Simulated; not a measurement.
# Cr4O4Br4, PBE +U: a self-consistent calculation at fixed positions

Program: an electronic-structure code (development build), plane waves with its own PAW datasets. The cell matches entry 1534386 of the Crystallography Open Database, at 1.023 times its volume per atom.

## Input

Lengths are in Å, energies in eV and positions fractional. Keys for the starting density, mixing and convergence are left out.

```yaml
crystal:
  lattice:
    - [3.89264177, 0.0, 0.0]
    - [0.0, 6.51359989, 0.0]
    - [0.0, 0.0, 8.42414837]
  atoms:
    - { symbol: Cr, position: [0.25, 0.125, 0.102] }
    - { symbol: Cr, position: [0.25, 0.625, 0.102] }
    - { symbol: Cr, position: [0.75, 0.375, 0.898] }
    - { symbol: Cr, position: [0.75, 0.875, 0.898] }
    - { symbol: O, position: [0.25, 0.375, 0.965] }
    - { symbol: O, position: [0.25, 0.875, 0.965] }
    - { symbol: O, position: [0.75, 0.125, 0.035] }
    - { symbol: O, position: [0.75, 0.625, 0.035] }
    - { symbol: Br, position: [0.25, 0.375, 0.32] }
    - { symbol: Br, position: [0.25, 0.875, 0.32] }
    - { symbol: Br, position: [0.75, 0.125, 0.68] }
    - { symbol: Br, position: [0.75, 0.625, 0.68] }
kpoints:
  mp_grid: { grid: [5, 3, 2], shift: [0.5, 0.5, 0.5] }
magnetization:
  spin_polarized: true
scf:
  occupations: { method: fermi_dirac }
hamiltonian:
  pseudopotentials: { kind: paw }
  xc: pbe
  hubbard:
    projectors: all-electron-ortho-atomic
    sites: [{ species: Cr, l: d, u_eff: 6.4 }]
basis:
  ecutwfc: 420
```

## Result

- Free energy: -26906.0835 eV per cell, -2242.1736 eV per atom (its zero depends on the PAW datasets)
- Energy extrapolated to zero smearing: -26906.0834 eV per cell
- Valence electrons: 108
- k-points at the start of the run: 6
- Spin: collinear
- Total spin moment of the cell: about 12.0 μB

Electrons near each atom are the smooth valence density's integral over a sphere (radii in Å: Cr 1.40, O 0.95, Br 1.40). The spheres may overlap, only waves up to 11 Å⁻¹ are summed, and the values aren't ionic charges. The spin moments are the program's own, from other spheres that don't overlap.

| Atom | Electrons | Spin moment, μB |
|---|---|---|
| Cr 1 | 13.68 | 2.60 |
| Cr 2 | 13.68 | 2.60 |
| Cr 3 | 13.68 | 2.60 |
| Cr 4 | 13.68 | 2.60 |
| O 5 | 5.78 | -0.12 |
| O 6 | 5.78 | -0.12 |
| O 7 | 5.78 | -0.12 |
| O 8 | 5.78 | -0.12 |
| Br 9 | 6.19 | -0.09 |
| Br 10 | 6.19 | -0.09 |
| Br 11 | 6.19 | -0.09 |
| Br 12 | 6.19 | -0.09 |

Long-wave Fourier components of the smooth valence density, as its integral over the cell times exp(-iG·r), in electrons:

| h k l | d, Å | Re | Im |
|---|---|---|---|
| 0 0 1 | 8.424 | 53.8 | 0.00 |
| 0 0 2 | 4.212 | 19.8 | 0.00 |
| 1 0 1 | 3.534 | -33.3 | 0.00 |
| 1 0 -1 | 3.534 | 33.3 | 0.00 |
| 0 2 1 | 3.038 | -15.5 | 0.00 |
| 0 2 -1 | 3.038 | 15.5 | 0.00 |
| 1 0 2 | 2.859 | -19.2 | 0.00 |
| 1 0 -2 | 2.859 | 19.2 | 0.00 |
| 0 0 3 | 2.808 | 11.2 | 0.00 |
| 0 2 2 | 2.576 | -45.1 | 0.00 |
| 0 2 -2 | 2.576 | 45.1 | 0.00 |
| 1 2 0 | 2.498 | -9.34 | 0.00 |
| 1 -2 0 | 2.498 | 9.34 | 0.00 |
| 1 2 1 | 2.395 | -13.2 | 0.00 |

This state isn't known to be the ground state.
